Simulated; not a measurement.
# Rh3Ce, PBE: a self-consistent calculation at fixed positions

Program: an electronic-structure code (development build), plane waves with its own PAW datasets. The cell is a known structure type with other elements put in, then strained and with its atoms displaced. It was generated, and needn't be a real material.

## Input

Lengths are in Å, energies in eV and positions fractional. Keys for the starting density, mixing and convergence are left out.

```yaml
crystal:
  lattice:
    - [4.358358, -0.031171, 0.016644]
    - [-0.031171, 4.256607, 0.068996]
    - [0.016644, 0.068996, 4.262089]
  atoms:
    - { symbol: Rh, position: [0.04332, 0.498222, 0.496333], spin: 1.0 }
    - { symbol: Rh, position: [0.50766, 0.979956, 0.524301], spin: 1.0 }
    - { symbol: Rh, position: [0.475591, 0.498503, 0.985531], spin: 1.0 }
    - { symbol: Ce, position: [0.992805, 0.982069, 0.998641], spin: 1.0 }
kpoints:
  mp_grid: { grid: [4, 4, 4], shift: [0.0, 0.0, 0.0] }
magnetization:
  spin_polarized: true
scf:
  occupations: { method: tetrahedron }
hamiltonian:
  pseudopotentials: { kind: paw }
  xc: pbe
basis:
  ecutwfc: 420
```

## Result

- Free energy: -25785.7759 eV per cell, -6446.4440 eV per atom (its zero depends on the PAW datasets)
- Valence electrons: 63
- k-points at the start of the run: 36
- Spin: collinear, with every site's spin moment under 0.01 μB

Electrons near each atom are the smooth valence density's integral over a sphere (radii in Å: Rh 1.40, Ce 1.40). The spheres may overlap, only waves up to 11 Å⁻¹ are summed, and the values aren't ionic charges.

| Atom | Electrons |
|---|---|
| Rh 1 | 16.05 |
| Rh 2 | 16.03 |
| Rh 3 | 16.05 |
| Ce 4 | 9.40 |

Long-wave Fourier components of the smooth valence density, as its integral over the cell times exp(-iG·r), in electrons:

| h k l | d, Å | Re | Im |
|---|---|---|---|
| 1 0 0 | 4.358 | -6.51 | -4.72 |
| 0 0 1 | 4.260 | -6.09 | 3.02 |
| 0 1 0 | 4.255 | -6.34 | 2.23 |
| 1 -1 0 | 3.067 | -5.71 | 6.18 |
| 0 1 1 | 3.061 | -6.16 | 0.17 |
| 1 0 1 | 3.059 | -5.75 | -1.89 |
| 1 0 -1 | 3.034 | -5.75 | 3.75 |
| 1 1 0 | 3.022 | -5.98 | 4.42 |
| 0 1 -1 | 2.963 | -5.73 | -1.73 |
| 1 -1 -1 | 2.510 | 29.6 | -2.65 |
| 1 1 1 | 2.499 | 29.3 | -0.03 |
| 1 -1 1 | 2.468 | 28.4 | -3.21 |
| 1 1 -1 | 2.432 | 28.2 | 0.60 |
| 2 0 0 | 2.179 | 23.2 | -2.22 |

This state isn't known to be the ground state. An open f shell has many self-consistent states, and a run often ends in a higher one.
